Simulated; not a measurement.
# Ag3Ti, PBE: a self-consistent calculation at fixed positions

Program: an electronic-structure code (development build), plane waves with its own PAW datasets. The cell is a known structure type with other elements put in, then strained and with its atoms displaced. It was generated, and needn't be a real material.

## Input

Lengths are in Å, energies in eV and positions fractional. Keys for the starting density, mixing and convergence are left out.

```yaml
crystal:
  lattice:
    - [3.931428, 0.008484, -0.002178]
    - [0.008484, 3.941639, 0.000938]
    - [-0.002131, 0.000918, 3.846459]
  atoms:
    - { symbol: Ag, position: [0.993748, 0.958382, 0.969423] }
    - { symbol: Ag, position: [0.985047, 0.480409, 0.503987] }
    - { symbol: Ag, position: [0.512255, 0.921055, 0.499633] }
    - { symbol: Ti, position: [0.463163, 0.459351, 0.984533] }
kpoints:
  mp_grid: { grid: [5, 5, 5], shift: [0.5, 0.0, 0.0] }
magnetization:
  spin_polarized: false
scf:
  occupations: { method: fermi_dirac }
  lower_state_search: "off"
hamiltonian:
  pseudopotentials: { kind: paw }
  xc: pbe
basis:
  ecutwfc: 420
```

## Result

- Free energy: -25269.1732 eV per cell, -6317.2933 eV per atom (its zero depends on the PAW datasets)
- Energy extrapolated to zero smearing: -25269.0681 eV per cell
- Valence electrons: 69
- k-points at the start of the run: 63
- Spin: not polarised

Electrons near each atom are the smooth valence density's integral over a sphere (radii in Å: Ag 1.40, Ti 1.40). The spheres may overlap, only waves up to 11 Å⁻¹ are summed, and the values aren't ionic charges.

| Atom | Electrons |
|---|---|
| Ag 1 | 18.45 |
| Ag 2 | 18.47 |
| Ag 3 | 18.47 |
| Ti 4 | 10.98 |

Long-wave Fourier components of the smooth valence density, as its integral over the cell times exp(-iG·r), in electrons:

| h k l | d, Å | Re | Im |
|---|---|---|---|
| 0 1 0 | 3.942 | 4.18 | 6.87 |
| 1 0 0 | 3.931 | 6.27 | 1.10 |
| 0 0 1 | 3.846 | -6.33 | 3.98 |
| 1 1 0 | 2.789 | -5.09 | -0.72 |
| 1 -1 0 | 2.777 | -3.46 | 4.03 |
| 0 1 1 | 2.753 | 5.65 | -1.65 |
| 0 1 -1 | 2.752 | 6.37 | -4.08 |
| 1 0 -1 | 2.751 | 5.01 | -5.02 |
| 1 0 1 | 2.748 | 5.08 | -1.17 |
| 1 1 -1 | 2.259 | 33.0 | 9.41 |
| 1 1 1 | 2.258 | 31.4 | 13.4 |
| 1 -1 -1 | 2.253 | 32.0 | -9.83 |
| 1 -1 1 | 2.251 | 32.8 | -5.62 |
| 0 2 0 | 1.971 | 23.5 | 15.2 |

This state isn't known to be the ground state.
